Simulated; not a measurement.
# FeSnCu2S4, r2SCAN +U: a self-consistent calculation at fixed positions

Program: an electronic-structure code (development build), plane waves with its own PAW datasets. The cell matches entry 1011151 of the Crystallography Open Database, at 0.979 times its volume per atom.

## Input

Lengths are in Å, energies in eV and positions fractional. Keys for the starting density, mixing and convergence are left out.

```yaml
crystal:
  lattice:
    - [-2.71031599, 2.71031599, 5.32383498]
    - [2.71031599, -2.71031599, 5.32383498]
    - [2.71031599, 2.71031599, -5.32383498]
  atoms:
    - { symbol: Fe, position: [0.0, 0.0, 0.0], spin: 4.0 }
    - { symbol: Sn, position: [0.5, 0.5, 0.0], spin: 0.0 }
    - { symbol: Cu, position: [0.25, 0.75, 0.5], spin: -1.0 }
    - { symbol: Cu, position: [0.75, 0.25, 0.5], spin: 1.0 }
    - { symbol: S, position: [0.377, 0.377, 0.49], spin: 0.0 }
    - { symbol: S, position: [0.623, 0.113, 0.0], spin: 0.0 }
    - { symbol: S, position: [0.887, 0.887, 0.51], spin: 0.0 }
    - { symbol: S, position: [0.113, 0.623, 0.0], spin: 0.0 }
kpoints:
  mp_grid: { grid: [4, 4, 5], shift: [0.5, 0.5, 0.5] }
magnetization:
  spin_polarized: true
scf:
  occupations: { method: fermi_dirac, width: 0.1113 }
hamiltonian:
  pseudopotentials: { kind: paw }
  xc: r2scan
  hubbard:
    projectors: all-electron-ortho-atomic
    sites:
      - { species: Cu, l: d, u_eff: 6.32 }
      - { species: Fe, l: d, u_eff: 4.72 }
total_charge: 1
basis:
  ecutwfc: 500
```

## Result

- Free energy: -27419.4750 eV per cell, -3427.4344 eV per atom (its zero depends on the PAW datasets)
- Energy extrapolated to zero smearing: -27419.4133 eV per cell
- Valence electrons: 91
- k-points at the start of the run: 40
- Spin: collinear
- Total spin moment of the cell: about 3.1 μB

Electrons near each atom are the smooth valence density's integral over a sphere (radii in Å: Fe 1.40, Sn 1.40, Cu 1.40, S 1.32). The spheres may overlap, only waves up to 11 Å⁻¹ are summed, and the values aren't ionic charges. The spin moments are the program's own, from other spheres that don't overlap.

| Atom | Electrons | Spin moment, μB |
|---|---|---|
| Fe 1 | 15.27 | 3.49 |
| Sn 2 | 12.32 | 0.01 |
| Cu 3 | 18.76 | -0.10 |
| Cu 4 | 18.76 | -0.10 |
| S 5 | 5.43 | -0.08 |
| S 6 | 5.43 | -0.09 |
| S 7 | 5.43 | -0.08 |
| S 8 | 5.43 | -0.09 |

Long-wave Fourier components of the smooth valence density, as its integral over the cell times exp(-iG·r), in electrons:

| h k l | d, Å | Re | Im |
|---|---|---|---|
| 1 1 -1 | 5.324 | -10.9 | 0.00 |
| 0 1 0 | 4.831 | 3.20 | 0.00 |
| 0 1 -1 | 4.831 | 3.18 | 0.00 |
| 1 0 0 | 4.831 | 3.18 | 0.00 |
| 1 0 -1 | 4.831 | 3.20 | 0.00 |
| 1 -1 0 | 3.833 | -9.80 | 0.00 |
| 0 0 1 | 3.833 | -9.80 | 0.00 |
| 0 2 -1 | 3.111 | 49.5 | -11.1 |
| 1 1 0 | 3.111 | 49.5 | 11.1 |
| 1 1 -2 | 3.111 | 49.5 | 11.1 |
| 2 0 -1 | 3.111 | 49.5 | -11.1 |
| 1 2 -2 | 2.969 | 2.94 | 0.00 |
| 1 2 -1 | 2.969 | 2.99 | 0.00 |
| 2 1 -2 | 2.969 | 2.99 | 0.00 |

This state isn't known to be the ground state.
